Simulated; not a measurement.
# V2O8Mo, r2SCAN: a self-consistent calculation at fixed positions

Program: an electronic-structure code (development build), plane waves with its own PAW datasets. The cell is strained, with displaced atoms. It was generated, and needn't be a real material.

## Input

Lengths are in Å, energies in eV and positions fractional. Keys for the starting density, mixing and convergence are left out.

```yaml
crystal:
  lattice:
    - [0.052185, 3.813839, 0.239465]
    - [9.817786, -1.767086, 0.003748]
    - [-0.052575, -0.273202, -4.09874]
  atoms:
    - { symbol: V, position: [0.189797, 0.378683, 0.060997] }
    - { symbol: V, position: [0.771862, 0.62619, 0.98781] }
    - { symbol: O, position: [0.188108, 0.369749, 0.4926] }
    - { symbol: O, position: [0.789824, 0.624863, 0.463017] }
    - { symbol: O, position: [0.054819, 0.18456, 0.873887] }
    - { symbol: O, position: [0.877868, 0.804398, 0.91499] }
    - { symbol: Mo, position: [0.028266, 0.020141, 0.049911] }
    - { symbol: O, position: [0.677482, 0.385013, 0.882826] }
    - { symbol: O, position: [0.341401, 0.595929, 0.84939] }
    - { symbol: O, position: [0.01077, 0.009256, 0.448844] }
    - { symbol: O, position: [0.4559, 0.978047, 0.074745] }
kpoints:
  mp_grid: { grid: [5, 2, 5], shift: [0.5, 0.5, 0.5] }
magnetization:
  spin_polarized: false
scf:
  occupations: { method: methfessel_paxton, width: 0.0101 }
  lower_state_search: "off"
hamiltonian:
  pseudopotentials: { kind: paw }
  xc: r2scan
basis:
  ecutwfc: 500
```

## Result

- Free energy: -15348.4250 eV per cell, -1395.3114 eV per atom (its zero depends on the PAW datasets)
- Energy extrapolated to zero smearing: -15348.4250 eV per cell
- Valence electrons: 88
- k-points at the start of the run: 25
- Spin: not polarised

Electrons near each atom are the smooth valence density's integral over a sphere (radii in Å: V 1.40, O 0.95, Mo 1.40). The spheres may overlap, only waves up to 11 Å⁻¹ are summed, and the values aren't ionic charges.

| Atom | Electrons |
|---|---|
| V 1 | 12.49 |
| V 2 | 13.39 |
| O 3 | 5.52 |
| O 4 | 5.51 |
| O 5 | 5.74 |
| O 6 | 5.61 |
| Mo 7 | 14.22 |
| O 8 | 5.55 |
| O 9 | 5.70 |
| O 10 | 5.84 |
| O 11 | 5.79 |

Long-wave Fourier components of the smooth valence density, as its integral over the cell times exp(-iG·r), in electrons:

| h k l | d, Å | Re | Im |
|---|---|---|---|
| 0 1 0 | 9.839 | -5.98 | -1.34 |
| 0 2 0 | 4.920 | 15.3 | -2.05 |
| 0 0 1 | 4.073 | 31.8 | 2.61 |
| 0 1 -1 | 3.794 | 1.67 | 7.85 |
| 1 0 0 | 3.738 | 20.0 | -0.33 |
| 0 1 1 | 3.733 | -1.49 | -6.46 |
| 1 -1 0 | 3.703 | 28.9 | 1.70 |
| 1 1 0 | 3.317 | -7.95 | -7.92 |
| 0 3 0 | 3.280 | 30.3 | -2.43 |
| 1 -2 0 | 3.245 | -13.0 | -3.61 |
| 0 2 -1 | 3.173 | -0.68 | 8.43 |
| 0 2 1 | 3.103 | 7.38 | -8.20 |
| 1 0 -1 | 2.953 | 6.55 | 3.07 |
| 1 -1 -1 | 2.922 | 6.91 | -0.80 |

This state isn't known to be the ground state.
